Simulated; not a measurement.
# Zr2Cr4, HSE06: a self-consistent calculation at fixed positions

Program: an electronic-structure code (development build), plane waves with its own PAW datasets. The cell is strained, with displaced atoms. It was generated, and needn't be a real material.

## Input

Lengths are in Å, energies in eV and positions fractional. Keys for the starting density, mixing and convergence are left out.

```yaml
crystal:
  lattice:
    - [-0.062637, 3.723657, 3.825083]
    - [3.681411, -0.045956, 3.808402]
    - [3.480951, 3.506515, 0.154504]
  atoms:
    - { symbol: Zr, position: [0.997734, 0.997444, 0.992869] }
    - { symbol: Zr, position: [0.251341, 0.241711, 0.263553] }
    - { symbol: Cr, position: [0.649369, 0.589356, 0.622603] }
    - { symbol: Cr, position: [0.116213, 0.617981, 0.644321] }
    - { symbol: Cr, position: [0.615506, 0.627592, 0.103846] }
    - { symbol: Cr, position: [0.647209, 0.128283, 0.595789] }
kpoints:
  mp_grid: { grid: [3, 3, 3], shift: [0, 0, 0] }
magnetization:
  spin_polarized: false
scf:
  occupations: { method: gaussian, width: 0.0392 }
hamiltonian:
  pseudopotentials: { kind: paw }
  xc: hse06
basis:
  ecutwfc: 420
```

## Result

The hybrid ran on the mesh above. Its free energy and density were then corrected to a 4×4×5 mesh, by adding the change that a PBE run showed between the two meshes.

- Free energy: -21873.1701 eV per cell, -3645.5284 eV per atom (its zero depends on the PAW datasets)
- Valence electrons: 80
- k-points at the start of the run: 14
- Spin: not polarised

Electrons near each atom are the smooth valence density's integral over a sphere (radii in Å: Zr 1.40, Cr 1.40). The spheres may overlap, only waves up to 11 Å⁻¹ are summed, and the values aren't ionic charges.

| Atom | Electrons |
|---|---|
| Zr 1 | 10.00 |
| Zr 2 | 9.98 |
| Cr 3 | 13.56 |
| Cr 4 | 13.49 |
| Cr 5 | 13.60 |
| Cr 6 | 13.52 |

Long-wave Fourier components of the smooth valence density, as the integral over the cell of the density times exp(-iG·r), in electrons:

| h k l | d, Å | Re | Im |
|---|---|---|---|
| 1 0 0 | 4.341 | -5.40 | 10.1 |
| 0 1 0 | 4.317 | -9.37 | 5.58 |
| 1 1 1 | 4.236 | -6.66 | -7.84 |
| 0 0 1 | 4.007 | -7.88 | 8.48 |
| 1 1 0 | 3.734 | 1.89 | -0.23 |
| 1 0 1 | 3.628 | -2.30 | 0.99 |
| 0 1 1 | 3.603 | -1.27 | 0.78 |
| 2 1 1 | 2.667 | 9.81 | 1.47 |
| 1 -1 0 | 2.656 | 9.47 | -1.93 |
| 1 2 1 | 2.647 | 10.3 | -0.54 |
| 1 0 -1 | 2.543 | 9.00 | -4.57 |
| 0 1 -1 | 2.541 | 9.32 | 6.47 |
| 1 1 2 | 2.467 | 9.05 | -2.78 |
| 2 2 1 | 2.279 | 13.8 | -14.7 |

This state isn't known to be the ground state. Spin polarisation was switched off, and a magnetic state may lie much lower.
